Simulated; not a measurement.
# Li4Ir4B3Si, PBE: a self-consistent calculation at fixed positions

Program: an electronic-structure code (development build), plane waves with its own PAW datasets. The cell is a crystal's, with a point defect. It was generated, and needn't be a real material.

## Input

Lengths are in Å, energies in eV and positions fractional. Keys for the starting density, mixing and convergence are left out.

```yaml
crystal:
  lattice:
    - [0.019554, 4.684538, 3.114241]
    - [-0.001242, -4.684586, 3.114313]
    - [5.316394, 0.011912, -3.098609]
  atoms:
    - { symbol: Li, position: [0.505632, 0.489353, 0.994178] }
    - { symbol: Li, position: [0.006576, 0.527366, 0.519562] }
    - { symbol: Li, position: [0.984441, 0.467421, 0.986566] }
    - { symbol: Li, position: [0.027485, 0.995944, 0.491291] }
    - { symbol: Ir, position: [0.514422, 0.254198, 0.519645] }
    - { symbol: Ir, position: [0.242542, 0.999254, 0.974924] }
    - { symbol: Ir, position: [0.523283, 0.760475, 0.511298] }
    - { symbol: Ir, position: [0.786055, 0.028268, 0.031105] }
    - { symbol: B, position: [0.190823, 0.27864, 0.212588] }
    - { symbol: Si, position: [0.550916, 0.939785, 0.258104] }
    - { symbol: B, position: [0.785703, 0.70226, 0.750708] }
    - { symbol: B, position: [0.449571, 0.050603, 0.748217] }
kpoints:
  mp_grid: { grid: [4, 4, 4], shift: [0.0, 0.5, 0.0] }
magnetization:
  spin_polarized: false
scf:
  occupations: { method: fermi_dirac }
  lower_state_search: "off"
hamiltonian:
  pseudopotentials: { kind: paw }
  xc: pbe
basis:
  ecutwfc: 420
```

## Result

- Free energy: -49667.6161 eV per cell, -4138.9680 eV per atom (its zero depends on the PAW datasets)
- Energy extrapolated to zero smearing: -49667.5743 eV per cell
- Valence electrons: 93
- k-points at the start of the run: 32
- Spin: not polarised

Electrons near each atom are the smooth valence density's integral over a sphere (radii in Å: Li 1.40, Ir 1.40, B 1.15, Si 1.40). The spheres may overlap, only waves up to 11 Å⁻¹ are summed, and the values aren't ionic charges.

| Atom | Electrons |
|---|---|
| Li 1 | 2.99 |
| Li 2 | 2.88 |
| Li 3 | 2.98 |
| Li 4 | 3.03 |
| Ir 5 | 16.45 |
| Ir 6 | 16.46 |
| Ir 7 | 16.54 |
| Ir 8 | 16.56 |
| B 9 | 3.32 |
| Si 10 | 5.15 |
| B 11 | 3.29 |
| B 12 | 3.24 |

Long-wave Fourier components of the smooth valence density, as its integral over the cell times exp(-iG·r), in electrons:

| h k l | d, Å | Re | Im |
|---|---|---|---|
| 0 0 1 | 5.325 | 0.06 | 2.39 |
| 1 -1 0 | 4.684 | 1.56 | -0.49 |
| 1 0 0 | 4.677 | -21.6 | 2.89 |
| 0 1 0 | 4.668 | 26.0 | -2.42 |
| 0 1 -1 | 4.659 | 23.2 | -2.35 |
| 1 0 -1 | 4.650 | 24.2 | -0.39 |
| 1 -1 1 | 3.525 | 9.99 | 0.10 |
| 1 -1 -1 | 3.510 | -7.35 | 1.29 |
| 1 1 -1 | 3.114 | 2.65 | -0.26 |
| 1 0 1 | 2.940 | 19.7 | -4.73 |
| 0 1 1 | 2.933 | 13.1 | -3.70 |
| 0 1 -2 | 2.926 | 15.4 | -1.25 |
| 1 0 -2 | 2.920 | -17.7 | -1.08 |
| 2 -1 0 | 2.705 | -19.0 | 1.68 |

This state isn't known to be the ground state.
